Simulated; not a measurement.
# Na2As4In2Rb4, r2SCAN: a self-consistent calculation at fixed positions

Program: an electronic-structure code (development build), plane waves with its own PAW datasets. The cell is a known structure type with other elements put in, at an estimated volume, with no exact symmetry. It was generated, and needn't be a real material.

## Input

Lengths are in Å, energies in eV and positions fractional. Keys for the starting density, mixing and convergence are left out.

```yaml
crystal:
  lattice:
    - [-0.08320248, -0.01918576, 7.03784941]
    - [7.02386222, 0.00675372, -0.08305533]
    - [3.56115737, 7.97129891, -3.58207364]
  atoms:
    - { symbol: Na, position: [0.257344, 0.96657, 0.018181] }
    - { symbol: Na, position: [0.750968, 0.002311, 0.991261] }
    - { symbol: As, position: [0.599277, 0.629751, 0.191875] }
    - { symbol: As, position: [0.388474, 0.382556, 0.789505] }
    - { symbol: As, position: [0.897328, 0.831006, 0.790974] }
    - { symbol: As, position: [0.085588, 0.18537, 0.196082] }
    - { symbol: In, position: [0.765364, 0.512154, 0.000398] }
    - { symbol: In, position: [0.269506, 0.510344, 0.004894] }
    - { symbol: Rb, position: [0.829204, 0.416138, 0.646154] }
    - { symbol: Rb, position: [0.175154, 0.582954, 0.360549] }
    - { symbol: Rb, position: [0.685409, 0.063222, 0.353818] }
    - { symbol: Rb, position: [0.341644, 0.925796, 0.655708] }
kpoints:
  mp_grid: { grid: [3, 3, 3], shift: [0.5, 0.0, 0.5] }
magnetization:
  spin_polarized: false
scf:
  occupations: { method: fermi_dirac, width: 0.0316 }
  lower_state_search: "off"
hamiltonian:
  pseudopotentials: { kind: paw }
  xc: r2scan
basis:
  ecutwfc: 500
```

## Result

- Free energy: -46778.4857 eV per cell, -3898.2071 eV per atom (its zero depends on the PAW datasets)
- Energy extrapolated to zero smearing: -46778.4857 eV per cell
- Valence electrons: 140
- k-points at the start of the run: 14
- Spin: not polarised

Electrons near each atom are the smooth valence density's integral over a sphere (radii in Å: Na 1.40, As 1.40, In 1.40, Rb 1.40). The spheres may overlap, only waves up to 11 Å⁻¹ are summed, and the values aren't ionic charges.

| Atom | Electrons |
|---|---|
| Na 1 | 8.28 |
| Na 2 | 8.28 |
| As 3 | 14.04 |
| As 4 | 13.94 |
| As 5 | 13.98 |
| As 6 | 13.97 |
| In 7 | 11.35 |
| In 8 | 11.34 |
| Rb 9 | 7.47 |
| Rb 10 | 7.47 |
| Rb 11 | 7.46 |
| Rb 12 | 7.47 |

Long-wave Fourier components of the smooth valence density, as its integral over the cell times exp(-iG·r), in electrons:

| h k l | d, Å | Re | Im |
|---|---|---|---|
| 0 0 1 | 7.958 | 38.7 | 0.50 |
| 1 0 -1 | 6.448 | -0.83 | 1.16 |
| 0 1 1 | 6.429 | -12.8 | 3.20 |
| 1 0 0 | 6.423 | 0.46 | 0.90 |
| 0 1 0 | 6.420 | -13.2 | 3.67 |
| 1 -1 -1 | 5.030 | -0.34 | -0.16 |
| 1 1 0 | 4.913 | 1.28 | 0.09 |
| 1 -1 -2 | 4.262 | -27.8 | -0.17 |
| 1 0 -2 | 4.247 | 0.69 | -0.89 |
| 1 -1 0 | 4.242 | 24.8 | 5.62 |
| 0 1 2 | 4.237 | -3.18 | 3.94 |
| 0 1 -1 | 4.229 | -2.14 | 2.66 |
| 1 0 1 | 4.225 | -0.58 | -0.60 |
| 1 1 -1 | 4.185 | 30.3 | -1.86 |

This state isn't known to be the ground state.
